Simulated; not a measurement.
# Si4Nd2, PBE: a self-consistent calculation at fixed positions

Program: an electronic-structure code (development build), plane waves with its own PAW datasets. The cell is strained, with displaced atoms. It was generated, and needn't be a real material.

## Input

Lengths are in Å, energies in eV and positions fractional. Keys for the starting density, mixing and convergence are left out.

```yaml
crystal:
  lattice:
    - [0.11761, 4.213234, -0.075514]
    - [4.103943, 0.11761, 0.033845]
    - [2.054957, 2.289962, -7.001546]
  atoms:
    - { symbol: Si, position: [0.409757, 0.421237, 0.211576] }
    - { symbol: Si, position: [0.151558, 0.649746, 0.69872] }
    - { symbol: Si, position: [0.277882, 0.806528, 0.34338] }
    - { symbol: Si, position: [0.569152, 0.623395, 0.825696] }
    - { symbol: Nd, position: [0.014242, 0.013503, 0.002288] }
    - { symbol: Nd, position: [0.742288, 0.233068, 0.517637] }
kpoints:
  mp_grid: { grid: [5, 5, 3], shift: [0.5, 0.0, 0.5] }
magnetization:
  spin_polarized: false
scf:
  occupations: { method: fermi_dirac }
  lower_state_search: "off"
hamiltonian:
  pseudopotentials: { kind: paw }
  xc: pbe
basis:
  ecutwfc: 420
```

## Result

- Free energy: -17205.2405 eV per cell, -2867.5401 eV per atom (its zero depends on the PAW datasets)
- Energy extrapolated to zero smearing: -17204.7189 eV per cell
- Valence electrons: 44
- k-points at the start of the run: 38
- Spin: not polarised

Electrons near each atom are the smooth valence density's integral over a sphere (radii in Å: Si 1.40, Nd 1.40). The spheres may overlap, only waves up to 11 Å⁻¹ are summed, and the values aren't ionic charges.

| Atom | Electrons |
|---|---|
| Si 1 | 3.63 |
| Si 2 | 3.64 |
| Si 3 | 3.70 |
| Si 4 | 3.59 |
| Nd 5 | 11.58 |
| Nd 6 | 11.62 |

Long-wave Fourier components of the smooth valence density, as its integral over the cell times exp(-iG·r), in electrons:

| h k l | d, Å | Re | Im |
|---|---|---|---|
| 0 0 1 | 6.976 | -0.49 | 1.28 |
| 1 0 1 | 4.068 | 5.01 | -6.72 |
| 1 0 0 | 3.987 | 5.70 | 4.22 |
| 0 1 0 | 3.951 | 6.04 | -5.59 |
| 0 1 1 | 3.914 | 5.59 | 5.58 |
| 0 0 2 | 3.488 | 11.0 | -0.82 |
| 1 0 2 | 3.178 | 9.12 | 6.62 |
| 0 1 -1 | 3.103 | 5.91 | 6.15 |
| 1 0 -1 | 3.064 | 7.99 | -6.92 |
| 0 1 2 | 3.048 | 6.27 | -7.93 |
| 1 1 1 | 3.023 | -0.04 | -2.52 |
| 1 -1 0 | 2.855 | -0.05 | 0.61 |
| 1 1 2 | 2.787 | 12.4 | -1.68 |
| 1 1 0 | 2.760 | 13.1 | 0.21 |

This state isn't known to be the ground state.
